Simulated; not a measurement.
# Hg4Cl4S4Br, PBE: a self-consistent calculation at fixed positions

Program: an electronic-structure code (development build), plane waves with its own PAW datasets. The cell is a crystal's, with a point defect. It was generated, and needn't be a real material.

## Input

Lengths are in Å, energies in eV and positions fractional. Keys for the starting density, mixing and convergence are left out.

```yaml
crystal:
  lattice:
    - [7.863452, -5.5e-05, 0.087298]
    - [-7.0e-05, 10.028666, -0.00205]
    - [0.04535, -0.000831, 4.009324]
  atoms:
    - { symbol: Hg, position: [0.132319, 0.155689, 0.280174] }
    - { symbol: Hg, position: [0.850687, 0.869699, 0.788612] }
    - { symbol: Hg, position: [0.626824, 0.35364, 0.267837] }
    - { symbol: Hg, position: [0.359706, 0.642843, 0.723838] }
    - { symbol: Cl, position: [0.502722, 0.793002, 0.236718] }
    - { symbol: Cl, position: [0.498414, 0.200603, 0.759664] }
    - { symbol: Cl, position: [0.993574, 0.709048, 0.19792] }
    - { symbol: Cl, position: [0.990064, 0.294909, 0.815278] }
    - { symbol: S, position: [0.752114, 0.023996, 0.249682] }
    - { symbol: S, position: [0.227189, 0.96909, 0.699193] }
    - { symbol: S, position: [0.292387, 0.484398, 0.24321] }
    - { symbol: S, position: [0.711423, 0.545854, 0.761281] }
    - { symbol: Br, position: [0.944611, 0.478044, 0.296563] }
kpoints:
  mp_grid: { grid: [3, 2, 5], shift: [0.0, 0.0, 0.0] }
magnetization:
  spin_polarized: false
scf:
  occupations: { method: fermi_dirac }
  lower_state_search: "off"
hamiltonian:
  pseudopotentials: { kind: paw }
  xc: pbe
basis:
  ecutwfc: 420
```

## Result

- Free energy: -65959.1795 eV per cell, -5073.7830 eV per atom (its zero depends on the PAW datasets)
- Energy extrapolated to zero smearing: -65958.9858 eV per cell
- Valence electrons: 139
- k-points at the start of the run: 16
- Spin: not polarised

Electrons near each atom are the smooth valence density's integral over a sphere (radii in Å: Hg 1.40, Cl 1.28, S 1.32, Br 1.40). The spheres may overlap, only waves up to 11 Å⁻¹ are summed, and the values aren't ionic charges.

| Atom | Electrons |
|---|---|
| Hg 1 | 18.38 |
| Hg 2 | 18.42 |
| Hg 3 | 18.39 |
| Hg 4 | 18.43 |
| Cl 5 | 6.09 |
| Cl 6 | 6.10 |
| Cl 7 | 6.19 |
| Cl 8 | 6.17 |
| S 9 | 5.01 |
| S 10 | 4.94 |
| S 11 | 5.10 |
| S 12 | 5.02 |
| Br 13 | 6.00 |

Long-wave Fourier components of the smooth valence density, as its integral over the cell times exp(-iG·r), in electrons:

| h k l | d, Å | Re | Im |
|---|---|---|---|
| 0 1 0 | 10.029 | -5.66 | -1.63 |
| 1 0 0 | 7.862 | 2.43 | 3.03 |
| 1 -1 0 | 6.187 | 20.1 | 3.51 |
| 1 1 0 | 6.187 | 19.2 | -0.56 |
| 0 2 0 | 5.014 | -12.6 | 1.05 |
| 1 -2 0 | 4.228 | 43.3 | 2.96 |
| 1 2 0 | 4.228 | -37.3 | 4.52 |
| 0 0 1 | 4.009 | -1.21 | -4.46 |
| 2 0 0 | 3.931 | -0.96 | 1.78 |
| 0 1 -1 | 3.723 | 33.1 | -1.07 |
| 0 1 1 | 3.722 | -28.6 | 9.01 |
| 2 -1 0 | 3.660 | 37.5 | 2.54 |
| 2 1 0 | 3.660 | -47.6 | -7.30 |
| 1 0 1 | 3.604 | 4.79 | 3.18 |

This state isn't known to be the ground state.
